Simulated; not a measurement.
# Si2Co2Tb, a composed functional: a self-consistent calculation at fixed positions

Program: an electronic-structure code (development build), plane waves with its own PAW datasets. The cell is strained, with displaced atoms. It was generated, and needn't be a real material.

## Input

Lengths are in Å, energies in eV and positions fractional. Keys for the starting density, mixing and convergence are left out.

```yaml
crystal:
  lattice:
    - [0.060083, 4.001661, 0.042239]
    - [3.73819, 0.060083, 0.017161]
    - [1.877628, 1.977933, -4.816526]
  atoms:
    - { symbol: Si, position: [0.404884, 0.355171, 0.212957] }
    - { symbol: Si, position: [0.647356, 0.659146, 0.743366] }
    - { symbol: Co, position: [0.789885, 0.294564, 0.470332] }
    - { symbol: Co, position: [0.289366, 0.775679, 0.469512] }
    - { symbol: Tb, position: [0.971305, 0.034998, 0.00808] }
kpoints:
  mp_grid: { grid: [5, 5, 4], shift: [0.5, 0.0, 0.0] }
magnetization:
  spin_polarized: false
scf:
  occupations: { method: cold, width: 0.203 }
  lower_state_search: "off"
hamiltonian:
  pseudopotentials: { kind: paw }
  xc: { exchange: { rpw86: 0.59, rpbe: 0.41 }, correlation: vwn5 }
basis:
  ecutwfc: 420
```

## Result

- Free energy: -21721.9868 eV per cell, -4344.3974 eV per atom (its zero depends on the PAW datasets)
- Energy extrapolated to zero smearing: -21721.9777 eV per cell
- Valence electrons: 61
- k-points at the start of the run: 51
- Spin: not polarised

Electrons near each atom are the smooth valence density's integral over a sphere (radii in Å: Si 1.40, Co 1.39, Tb 1.40). The spheres may overlap, only waves up to 11 Å⁻¹ are summed, and the values aren't ionic charges.

| Atom | Electrons |
|---|---|
| Si 1 | 4.15 |
| Si 2 | 3.87 |
| Co 3 | 17.08 |
| Co 4 | 17.12 |
| Tb 5 | 17.07 |

Long-wave Fourier components of the smooth valence density, as its integral over the cell times exp(-iG·r), in electrons:

| h k l | d, Å | Re | Im |
|---|---|---|---|
| 0 0 1 | 4.845 | -13.8 | -6.39 |
| 1 0 0 | 3.725 | 10.7 | 2.87 |
| 1 0 1 | 3.670 | 10.4 | 1.85 |
| 0 1 0 | 3.497 | 9.23 | -2.44 |
| 0 1 1 | 3.477 | 11.3 | -3.81 |
| 1 1 1 | 2.774 | -10.7 | 5.65 |
| 1 -1 0 | 2.689 | -12.5 | 4.59 |
| 1 0 -1 | 2.539 | 10.6 | 2.07 |
| 1 0 2 | 2.487 | 10.7 | 0.90 |
| 0 1 -1 | 2.454 | 11.6 | -2.29 |
| 0 1 2 | 2.433 | 8.10 | -3.19 |
| 1 1 0 | 2.429 | 29.4 | -10.5 |
| 0 0 2 | 2.423 | 29.2 | 6.95 |
| 1 1 2 | 2.385 | 31.6 | -3.35 |

A later search on this cell and these settings reached a state 2.5 meV per atom lower, so the state above isn't the ground state.
